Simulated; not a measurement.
# Te4Au2I2, a composed functional: a self-consistent calculation at fixed positions

Program: an electronic-structure code (development build), plane waves with its own PAW datasets. The cell is a crystal's, with a point defect. It was generated, and needn't be a real material.

## Input

Lengths are in Å, energies in eV and positions fractional. Keys for the starting density, mixing and convergence are left out.

```yaml
crystal:
  lattice:
    - [4.015065, 0.026788, 0.081159]
    - [0.083078, 12.676207, 0.063674]
    - [0.094866, 0.023999, 4.907902]
  atoms:
    - { symbol: Te, position: [0.462251, 0.082993, 0.187571] }
    - { symbol: Au, position: [0.498856, 0.423664, 0.220511] }
    - { symbol: Te, position: [0.469181, 0.905922, 0.801026] }
    - { symbol: Te, position: [0.503293, 0.596752, 0.834449] }
    - { symbol: Te, position: [0.964692, 0.996528, 0.517359] }
    - { symbol: Au, position: [0.992897, 0.498638, 0.505828] }
    - { symbol: I, position: [0.01657, 0.256843, 0.713256] }
    - { symbol: I, position: [0.013368, 0.744304, 0.285632] }
kpoints:
  mp_grid: { grid: [3, 1, 3], shift: [0, 0, 0] }
magnetization:
  spin_polarized: false
scf:
  occupations: { method: fermi_dirac }
hamiltonian:
  pseudopotentials: { kind: paw }
  xc:
    exchange: pbe
    correlation: pbe
    exx: { coeff: 0.318, omega: 0.138 }
basis:
  ecutwfc: 420
```

## Result

The hybrid ran on the mesh above. Its free energy and density were then corrected to a 5×2×4 mesh, by adding the change that a PBE run showed between the two meshes.

- Free energy: -69282.6561 eV per cell, -8660.3320 eV per atom (its zero depends on the PAW datasets)
- Valence electrons: 136
- k-points at the start of the run: 5
- Spin: not polarised

Electrons near each atom are the smooth valence density's integral over a sphere (radii in Å: Te 1.40, Au 1.40, I 1.40). The spheres may overlap, only waves up to 11 Å⁻¹ are summed, and the values aren't ionic charges.

| Atom | Electrons |
|---|---|
| Te 1 | 14.05 |
| Au 2 | 17.72 |
| Te 3 | 14.11 |
| Te 4 | 13.85 |
| Te 5 | 14.19 |
| Au 6 | 17.80 |
| I 7 | 15.01 |
| I 8 | 15.02 |

Long-wave Fourier components of the smooth valence density, as its integral over the cell times exp(-iG·r), in electrons:

| h k l | d, Å | Re | Im |
|---|---|---|---|
| 0 1 0 | 12.675 | -7.20 | 1.37 |
| 0 2 0 | 6.338 | 27.6 | 2.79 |
| 0 0 1 | 4.905 | -16.3 | -2.15 |
| 0 1 1 | 4.589 | 3.87 | 7.12 |
| 0 1 -1 | 4.560 | 2.09 | -3.03 |
| 0 3 0 | 4.225 | -1.26 | -3.04 |
| 1 0 0 | 4.013 | 2.04 | -3.93 |
| 0 2 1 | 3.897 | -13.3 | -8.48 |
| 0 2 -1 | 3.861 | -12.3 | -0.35 |
| 1 1 0 | 3.840 | -1.56 | -2.75 |
| 1 -1 0 | 3.811 | -0.38 | -1.71 |
| 1 2 0 | 3.410 | -19.2 | 2.14 |
| 1 -2 0 | 3.370 | -19.0 | 3.80 |
| 0 3 1 | 3.216 | -57.2 | 4.10 |

This state isn't known to be the ground state.
